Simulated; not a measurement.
# Ba2WOsO6, HSE06: a self-consistent calculation at fixed positions

Program: an electronic-structure code (development build), plane waves with its own PAW datasets. The cell is a known structure type with other elements put in, at an estimated volume. It was generated, and needn't be a real material.

## Input

Lengths are in Å, energies in eV and positions fractional. Keys for the starting density, mixing and convergence are left out.

```yaml
crystal:
  lattice:
    - [0.0, 4.052671, 4.052671]
    - [4.052671, 0.0, 4.052671]
    - [4.052671, 4.052671, 0.0]
  atoms:
    - { symbol: Ba, position: [0.25, 0.25, 0.25] }
    - { symbol: Ba, position: [0.75, 0.75, 0.75] }
    - { symbol: W, position: [0.0, 0.0, 0.0] }
    - { symbol: Os, position: [0.5, 0.5, 0.5] }
    - { symbol: O, position: [0.753, 0.247, 0.247] }
    - { symbol: O, position: [0.247, 0.753, 0.247] }
    - { symbol: O, position: [0.247, 0.753, 0.753] }
    - { symbol: O, position: [0.753, 0.247, 0.753] }
    - { symbol: O, position: [0.247, 0.247, 0.753] }
    - { symbol: O, position: [0.753, 0.753, 0.247] }
kpoints:
  mp_grid: { grid: [2, 2, 2], shift: [0, 0, 0] }
magnetization:
  spin_polarized: false
scf:
  occupations: { method: fermi_dirac }
hamiltonian:
  pseudopotentials: { kind: paw }
  xc: hse06
basis:
  ecutwfc: 420
```

## Result

The hybrid ran on the mesh above. Its free energy and density were then corrected to a 4×4×4 mesh, by adding the change that a PBE run showed between the two meshes.

- Free energy: -37089.5718 eV per cell, -3708.9572 eV per atom (its zero depends on the PAW datasets)
- Valence electrons: 86
- k-points at the start of the run: 3
- Spin: not polarised

Electrons near each atom are the smooth valence density's integral over a sphere (radii in Å: Ba 1.40, W 1.40, Os 1.40, O 0.95). The spheres may overlap, only waves up to 11 Å⁻¹ are summed, and the values aren't ionic charges.

| Atom | Electrons |
|---|---|
| Ba 1 | 7.40 |
| Ba 2 | 7.40 |
| W 3 | 12.83 |
| Os 4 | 15.24 |
| O 5 | 5.77 |
| O 6 | 5.77 |
| O 7 | 5.77 |
| O 8 | 5.77 |
| O 9 | 5.77 |
| O 10 | 5.77 |

Long-wave Fourier components of the smooth valence density, as its integral over the cell times exp(-iG·r), in electrons:

| h k l | d, Å | Re | Im |
|---|---|---|---|
| 0 0 1 | 4.680 | -1.61 | 0.00 |
| 0 1 0 | 4.680 | -1.61 | 0.00 |
| 1 0 0 | 4.680 | -1.61 | 0.00 |
| 1 1 1 | 4.680 | -1.61 | 0.00 |
| 0 1 1 | 4.053 | 20.5 | 0.00 |
| 1 0 1 | 4.053 | 20.5 | 0.00 |
| 1 1 0 | 4.053 | 20.5 | 0.00 |
| 0 1 -1 | 2.866 | 12.8 | 0.00 |
| 1 0 -1 | 2.866 | 12.8 | 0.00 |
| 1 1 2 | 2.866 | 12.8 | 0.00 |
| 1 2 1 | 2.866 | 12.8 | 0.00 |
| 1 -1 0 | 2.866 | 12.8 | 0.00 |
| 2 1 1 | 2.866 | 12.8 | 0.00 |
| 0 1 2 | 2.444 | -1.86 | 0.00 |

This state isn't known to be the ground state.
